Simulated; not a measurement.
# Cu4Sc4O8, PBE +U: a self-consistent calculation at fixed positions

Program: an electronic-structure code (development build), plane waves with its own PAW datasets. The cell matches entry 4000157 of the Crystallography Open Database, at 0.978 times its volume per atom.

## Input

Lengths are in Å, energies in eV and positions fractional. Keys for the starting density, mixing and convergence are left out.

```yaml
crystal:
  lattice:
    - [3.19238443, 0.0, 0.0]
    - [-1.59619222, 2.76468849, 0.0]
    - [0.0, 0.0, 22.6483313]
  atoms:
    - { symbol: Cu, position: [0.3333, 0.6667, 0.125] }
    - { symbol: Cu, position: [0.3333, 0.6667, 0.625] }
    - { symbol: Cu, position: [0.6666, 0.3333, 0.375] }
    - { symbol: Cu, position: [0.6666, 0.3333, 0.875] }
    - { symbol: Sc, position: [0.0, 0.0, 0.0] }
    - { symbol: Sc, position: [0.0, 0.0, 0.5] }
    - { symbol: Sc, position: [0.0, 0.0, 0.25] }
    - { symbol: Sc, position: [0.0, 0.0, 0.75] }
    - { symbol: O, position: [0.3333, 0.6667, 0.044705] }
    - { symbol: O, position: [0.3333, 0.6667, 0.544705] }
    - { symbol: O, position: [0.6666, 0.3333, 0.294705] }
    - { symbol: O, position: [0.6666, 0.3333, 0.794705] }
    - { symbol: O, position: [0.3333, 0.6667, 0.205295] }
    - { symbol: O, position: [0.3333, 0.6667, 0.705295] }
    - { symbol: O, position: [0.6667, 0.3334, 0.455295] }
    - { symbol: O, position: [0.6667, 0.3334, 0.955295] }
kpoints:
  mp_grid: { grid: [6, 6, 1], shift: [0.0, 0.0, 0.0] }
magnetization:
  spin_polarized: true
scf:
  occupations: { method: fermi_dirac }
hamiltonian:
  pseudopotentials: { kind: paw }
  xc: pbe
  hubbard:
    projectors: all-electron-ortho-atomic
    sites: [{ species: Cu, l: d, u_eff: 6.09 }]
basis:
  ecutwfc: 420
```

## Result

- Free energy: -39598.2076 eV per cell, -2474.8880 eV per atom (its zero depends on the PAW datasets)
- Energy extrapolated to zero smearing: -39598.2076 eV per cell
- Valence electrons: 168
- k-points at the start of the run: 20
- Spin: collinear, with every site's spin moment under 0.01 μB

Electrons near each atom are the smooth valence density's integral over a sphere (radii in Å: Cu 1.40, Sc 1.40, O 0.95). The spheres may overlap, only waves up to 11 Å⁻¹ are summed, and the values aren't ionic charges.

| Atom | Electrons |
|---|---|
| Cu 1 | 19.13 |
| Cu 2 | 19.13 |
| Cu 3 | 19.13 |
| Cu 4 | 19.13 |
| Sc 5 | 10.07 |
| Sc 6 | 10.07 |
| Sc 7 | 10.07 |
| Sc 8 | 10.07 |
| O 9 | 5.79 |
| O 10 | 5.79 |
| O 11 | 5.79 |
| O 12 | 5.79 |
| O 13 | 5.79 |
| O 14 | 5.79 |
| O 15 | 5.79 |
| O 16 | 5.79 |

Long-wave Fourier components of the smooth valence density, as its integral over the cell times exp(-iG·r), in electrons:

| h k l | d, Å | Re | Im |
|---|---|---|---|
| 0 0 4 | 5.662 | -14.3 | 0.00 |
| 0 0 8 | 2.831 | 59.4 | 0.00 |
| 0 1 0 | 2.765 | -21.7 | 0.00 |
| 1 -1 0 | 2.765 | -21.7 | -0.01 |
| 1 0 0 | 2.765 | -21.7 | -0.01 |
| 0 1 2 | 2.686 | 63.2 | 0.00 |
| 0 1 -2 | 2.686 | -63.2 | 0.00 |
| 1 -1 2 | 2.686 | 63.2 | 0.02 |
| 1 -1 -2 | 2.686 | -63.2 | -0.02 |
| 1 0 2 | 2.686 | -63.2 | -0.02 |
| 1 0 -2 | 2.686 | 63.2 | 0.02 |
| 0 1 4 | 2.484 | 40.9 | 0.00 |
| 0 1 -4 | 2.484 | 40.9 | 0.00 |
| 1 -1 4 | 2.484 | 40.9 | 0.01 |

This state isn't known to be the ground state.
